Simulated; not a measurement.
# Cu2FeSnS4, PBEsol: a self-consistent calculation at fixed positions

Program: an electronic-structure code (development build), plane waves with its own PAW datasets. The cell is strained, with displaced atoms. It was generated, and needn't be a real material.

## Input

Lengths are in Å, energies in eV and positions fractional. Keys for the starting density, mixing and convergence are left out.

```yaml
crystal:
  lattice:
    - [-0.060714, 5.099183, -0.009245]
    - [5.526602, -0.060714, 0.120417]
    - [2.614439, 2.528333, -5.263227]
  atoms:
    - { symbol: Cu, position: [0.742785, 0.246009, 0.506155] }
    - { symbol: Cu, position: [0.253812, 0.746178, 0.483245] }
    - { symbol: Fe, position: [0.983111, 0.978408, 0.011892] }
    - { symbol: Sn, position: [0.488695, 0.499808, 0.010903] }
    - { symbol: S, position: [0.65789, 0.609343, 0.263878] }
    - { symbol: S, position: [0.441405, 0.897654, 0.720973] }
    - { symbol: S, position: [0.142697, 0.141021, 0.257592] }
    - { symbol: S, position: [0.895227, 0.349676, 0.729121] }
kpoints:
  mp_grid: { grid: [4, 4, 4], shift: [0.0, 0.5, 0.0] }
magnetization:
  spin_polarized: false
scf:
  occupations: { method: fermi_dirac }
  lower_state_search: "off"
hamiltonian:
  pseudopotentials: { kind: paw }
  xc: pbesol
basis:
  ecutwfc: 420
```

## Result

- Free energy: -27115.7236 eV per cell, -3389.4654 eV per atom (its zero depends on the PAW datasets)
- Energy extrapolated to zero smearing: -27115.5681 eV per cell
- Valence electrons: 92
- k-points at the start of the run: 32
- Spin: not polarised

Electrons near each atom are the smooth valence density's integral over a sphere (radii in Å: Cu 1.40, Fe 1.40, Sn 1.40, S 1.32). The spheres may overlap, only waves up to 11 Å⁻¹ are summed, and the values aren't ionic charges.

| Atom | Electrons |
|---|---|
| Cu 1 | 19.38 |
| Cu 2 | 18.59 |
| Fe 3 | 15.59 |
| Sn 4 | 12.62 |
| S 5 | 5.59 |
| S 6 | 5.58 |
| S 7 | 5.57 |
| S 8 | 5.49 |

Long-wave Fourier components of the smooth valence density, as the integral over the cell of the density times exp(-iG·r), in electrons:

| h k l | d, Å | Re | Im |
|---|---|---|---|
| 0 0 1 | 5.315 | -11.0 | -3.03 |
| 0 1 0 | 4.990 | 3.15 | 0.32 |
| 0 1 1 | 4.814 | 5.56 | 3.10 |
| 1 0 1 | 4.602 | 1.26 | -0.73 |
| 1 0 0 | 4.592 | 1.52 | 1.96 |
| 1 -1 0 | 3.789 | -9.36 | 1.60 |
| 1 1 1 | 3.704 | -9.68 | 0.84 |
| 1 -1 1 | 3.133 | 47.7 | -11.6 |
| 1 1 0 | 3.079 | 46.6 | -5.99 |
| 0 1 -1 | 3.043 | 0.76 | 0.86 |
| 1 -1 -1 | 3.039 | 51.4 | 10.4 |
| 1 1 2 | 3.000 | 49.4 | 13.5 |
| 0 1 2 | 2.924 | -0.89 | 0.97 |
| 1 0 2 | 2.913 | 6.44 | -0.25 |

This state isn't known to be the ground state. Spin polarisation was switched off, and a magnetic state may lie much lower.
